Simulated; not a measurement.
# Cl2Rh2N2H10, PBE: a self-consistent calculation at fixed positions

Program: an electronic-structure code (development build), plane waves with its own PAW datasets. The cell is a slab in vacuum. It was generated, and needn't be a real material.

## Input

Lengths are in Å, energies in eV and positions fractional. Keys for the starting density, mixing and convergence are left out.

```yaml
crystal:
  lattice:
    - [8.535441, 0.0, 0.0]
    - [0.084577, 4.548615, 0.0]
    - [0.0, 0.0, 20.89480427]
  atoms:
    - { symbol: Cl, position: [0.166007, 0.762853, 0.57670212] }
    - { symbol: Cl, position: [0.652064, 0.363399, 0.42329789] }
    - { symbol: Rh, position: [0.983782, 0.949572, 0.52991404] }
    - { symbol: Rh, position: [0.472195, 0.182272, 0.46960548] }
    - { symbol: "N", position: [0.044513, 0.145778, 0.47883864] }
    - { symbol: "N", position: [0.551194, 0.974841, 0.52172029] }
    - { symbol: H, position: [0.918279, 0.074691, 0.56971596] }
    - { symbol: H, position: [0.410533, 0.062009, 0.4314132] }
    - { symbol: H, position: [0.918538, 0.744047, 0.50767481] }
    - { symbol: H, position: [0.406378, 0.377932, 0.49530913] }
    - { symbol: H, position: [0.954669, 0.258178, 0.45018802] }
    - { symbol: H, position: [0.461398, 0.894193, 0.54846635] }
    - { symbol: H, position: [0.107234, 0.048096, 0.44066898] }
    - { symbol: H, position: [0.622425, 0.103358, 0.55938005] }
    - { symbol: H, position: [0.121169, 0.332993, 0.49797551] }
    - { symbol: H, position: [0.624107, 0.809651, 0.49992005] }
kpoints:
  mp_grid: { grid: [2, 4, 1], shift: [0.0, 0.5, 0.0] }
magnetization:
  spin_polarized: false
scf:
  occupations: { method: fermi_dirac }
hamiltonian:
  pseudopotentials: { kind: paw }
  xc: pbe
basis:
  ecutwfc: 420
```

## Result

- Free energy: -15866.6254 eV per cell, -991.6641 eV per atom (its zero depends on the PAW datasets)
- Energy extrapolated to zero smearing: -15866.5479 eV per cell
- Valence electrons: 68
- k-points at the start of the run: 4
- Spin: not polarised

Electrons near each atom are the smooth valence density's integral over a sphere (radii in Å: Cl 1.28, Rh 1.40, N 1.02, H 0.66). The spheres may overlap, only waves up to 11 Å⁻¹ are summed, and the values aren't ionic charges.

| Atom | Electrons |
|---|---|
| Cl 1 | 6.54 |
| Cl 2 | 6.55 |
| Rh 3 | 18.94 |
| Rh 4 | 18.68 |
| N 5 | 6.29 |
| N 6 | 5.97 |
| H 7 | 1.36 |
| H 8 | 1.51 |
| H 9 | 1.23 |
| H 10 | 1.28 |
| H 11 | 0.84 |
| H 12 | 0.95 |
| H 13 | 0.89 |
| H 14 | 0.73 |
| H 15 | 0.74 |
| H 16 | 0.85 |

Long-wave Fourier components of the smooth valence density, as its integral over the cell times exp(-iG·r), in electrons:

| h k l | d, Å | Re | Im |
|---|---|---|---|
| 0 0 1 | 20.895 | -64.5 | -0.03 |
| 0 0 2 | 10.447 | 54.9 | 0.06 |
| 1 0 0 | 8.534 | -0.15 | -1.25 |
| 1 0 1 | 7.900 | 3.26 | 8.83 |
| 1 0 -1 | 7.900 | -3.07 | -6.45 |
| 0 0 3 | 6.965 | -41.9 | -0.07 |
| 1 0 2 | 6.609 | -4.95 | -14.8 |
| 1 0 -2 | 6.609 | 5.05 | 12.8 |
| 1 0 3 | 5.396 | 4.55 | 18.3 |
| 1 0 -3 | 5.396 | -5.02 | -16.8 |
| 0 0 4 | 5.224 | 28.2 | 0.07 |
| 0 1 0 | 4.549 | 24.9 | -11.0 |
| 1 0 4 | 4.455 | -2.24 | -19.2 |
| 1 0 -4 | 4.455 | 3.03 | 18.2 |

This state isn't known to be the ground state.
